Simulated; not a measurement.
# RhTe4SnRb2, PBEsol: a self-consistent calculation at fixed positions

Program: an electronic-structure code (development build), plane waves with its own PAW datasets. The cell is a known structure type with other elements put in, at an estimated volume. It was generated, and needn't be a real material.

## Input

Lengths are in Å, energies in eV and positions fractional. Keys for the starting density, mixing and convergence are left out.

```yaml
crystal:
  lattice:
    - [-4.387087, 4.387087, 3.679928]
    - [4.387087, -4.387087, 3.679928]
    - [4.387087, 4.387087, -3.679928]
  atoms:
    - { symbol: Rh, position: [0.0, 0.0, 0.0] }
    - { symbol: Te, position: [0.4297, 0.4297, 0.3422] }
    - { symbol: Te, position: [0.5703, 0.9125, 0.0] }
    - { symbol: Te, position: [0.0875, 0.0875, 0.6578] }
    - { symbol: Te, position: [0.9125, 0.5703, 0.0] }
    - { symbol: Sn, position: [0.5, 0.5, 0.0] }
    - { symbol: Rb, position: [0.0, 0.5, 0.5] }
    - { symbol: Rb, position: [0.5, 0.0, 0.5] }
kpoints:
  mp_grid: { grid: [3, 3, 3], shift: [0.5, 0.5, 0.5] }
magnetization:
  spin_polarized: false
scf:
  occupations: { method: fermi_dirac }
  lower_state_search: "off"
hamiltonian:
  pseudopotentials: { kind: paw }
  xc: pbesol
basis:
  ecutwfc: 420
```

## Result

- Free energy: -46330.8715 eV per cell, -5791.3589 eV per atom (its zero depends on the PAW datasets)
- Energy extrapolated to zero smearing: -46330.7367 eV per cell
- Valence electrons: 113
- k-points at the start of the run: 6
- Spin: not polarised

Electrons near each atom are the smooth valence density's integral over a sphere (radii in Å: Rh 1.40, Te 1.40, Sn 1.40, Rb 1.40). The spheres may overlap, only waves up to 11 Å⁻¹ are summed, and the values aren't ionic charges.

| Atom | Electrons |
|---|---|
| Rh 1 | 15.87 |
| Te 2 | 14.08 |
| Te 3 | 14.08 |
| Te 4 | 14.08 |
| Te 5 | 14.08 |
| Sn 6 | 12.25 |
| Rb 7 | 7.46 |
| Rb 8 | 7.46 |

Long-wave Fourier components of the smooth valence density, as its integral over the cell times exp(-iG·r), in electrons:

| h k l | d, Å | Re | Im |
|---|---|---|---|
| 0 0 1 | 6.204 | 25.3 | 0.00 |
| 1 -1 0 | 6.204 | 25.3 | 0.00 |
| 0 1 0 | 5.639 | 1.83 | 0.00 |
| 0 1 -1 | 5.639 | 1.83 | 0.00 |
| 1 0 0 | 5.639 | 1.83 | 0.00 |
| 1 0 -1 | 5.639 | 1.83 | 0.00 |
| 1 -1 1 | 4.387 | 9.22 | 0.00 |
| 1 -1 -1 | 4.387 | 9.22 | 0.00 |
| 1 1 -1 | 3.680 | -11.6 | 0.00 |
| 0 1 1 | 3.463 | 3.41 | 30.9 |
| 0 1 -2 | 3.463 | 3.41 | 30.9 |
| 1 0 1 | 3.463 | 3.41 | 30.9 |
| 1 0 -2 | 3.463 | 3.41 | 30.9 |
| 1 -2 0 | 3.463 | 3.41 | 30.9 |

This state isn't known to be the ground state.
